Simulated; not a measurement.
# Li4Ge2Ti, LDA: a self-consistent calculation at fixed positions

Program: an electronic-structure code (development build), plane waves with its own PAW datasets. The cell is a known structure type with other elements put in, then strained and with its atoms displaced. It was generated, and needn't be a real material.

## Input

Lengths are in Å, energies in eV and positions fractional. Keys for the starting density, mixing and convergence are left out.

```yaml
crystal:
  lattice:
    - [4.72518, -0.007005, 0.012225]
    - [-2.368656, 4.082447, -0.057503]
    - [-2.348919, 1.286973, 6.015151]
  atoms:
    - { symbol: Li, position: [0.788511, 0.186256, 0.373012] }
    - { symbol: Li, position: [0.224015, 0.787757, 0.633437] }
    - { symbol: Li, position: [0.918971, 0.095477, 0.77272] }
    - { symbol: Li, position: [0.064382, 0.930546, 0.210577] }
    - { symbol: Ge, position: [0.633404, 0.392085, 0.916951] }
    - { symbol: Ge, position: [0.360359, 0.623471, 0.093734] }
    - { symbol: Ti, position: [0.525578, 0.508364, 0.500269] }
kpoints:
  mp_grid: { grid: [5, 5, 3], shift: [0.0, 0.0, 0.5] }
magnetization:
  spin_polarized: false
scf:
  occupations: { method: fermi_dirac, width: 0.0295 }
  lower_state_search: "off"
hamiltonian:
  pseudopotentials: { kind: paw }
  xc: lda
basis:
  ecutwfc: 420
```

## Result

- Free energy: -11687.7658 eV per cell, -1669.6808 eV per atom (its zero depends on the PAW datasets)
- Energy extrapolated to zero smearing: -11687.7564 eV per cell
- Valence electrons: 52
- k-points at the start of the run: 38
- Spin: not polarised

Electrons near each atom are the smooth valence density's integral over a sphere (radii in Å: Li 1.40, Ge 1.40, Ti 1.40). The spheres may overlap, only waves up to 11 Å⁻¹ are summed, and the values aren't ionic charges.

| Atom | Electrons |
|---|---|
| Li 1 | 2.80 |
| Li 2 | 2.79 |
| Li 3 | 2.70 |
| Li 4 | 2.69 |
| Ge 5 | 12.85 |
| Ge 6 | 12.89 |
| Ti 7 | 10.84 |

Long-wave Fourier components of the smooth valence density, as its integral over the cell times exp(-iG·r), in electrons:

| h k l | d, Å | Re | Im |
|---|---|---|---|
| 0 0 1 | 6.037 | 8.35 | -0.58 |
| 0 1 0 | 4.000 | -20.3 | 1.09 |
| 1 -1 -1 | 3.978 | -15.7 | -0.07 |
| 1 0 0 | 3.977 | -18.5 | 1.28 |
| 1 -1 0 | 3.754 | 6.82 | -0.15 |
| 1 0 -1 | 3.734 | 3.90 | -1.44 |
| 0 1 1 | 3.684 | 1.16 | -0.27 |
| 0 1 -1 | 3.069 | -11.4 | 0.27 |
| 1 0 1 | 3.020 | -10.2 | -1.15 |
| 0 0 2 | 3.018 | 12.0 | -0.95 |
| 1 -1 -2 | 3.011 | -8.95 | -3.33 |
| 1 -1 1 | 2.736 | 3.65 | 0.10 |
| 1 0 -2 | 2.721 | 1.50 | 1.77 |
| 0 1 2 | 2.675 | -0.75 | -0.11 |

This state isn't known to be the ground state.
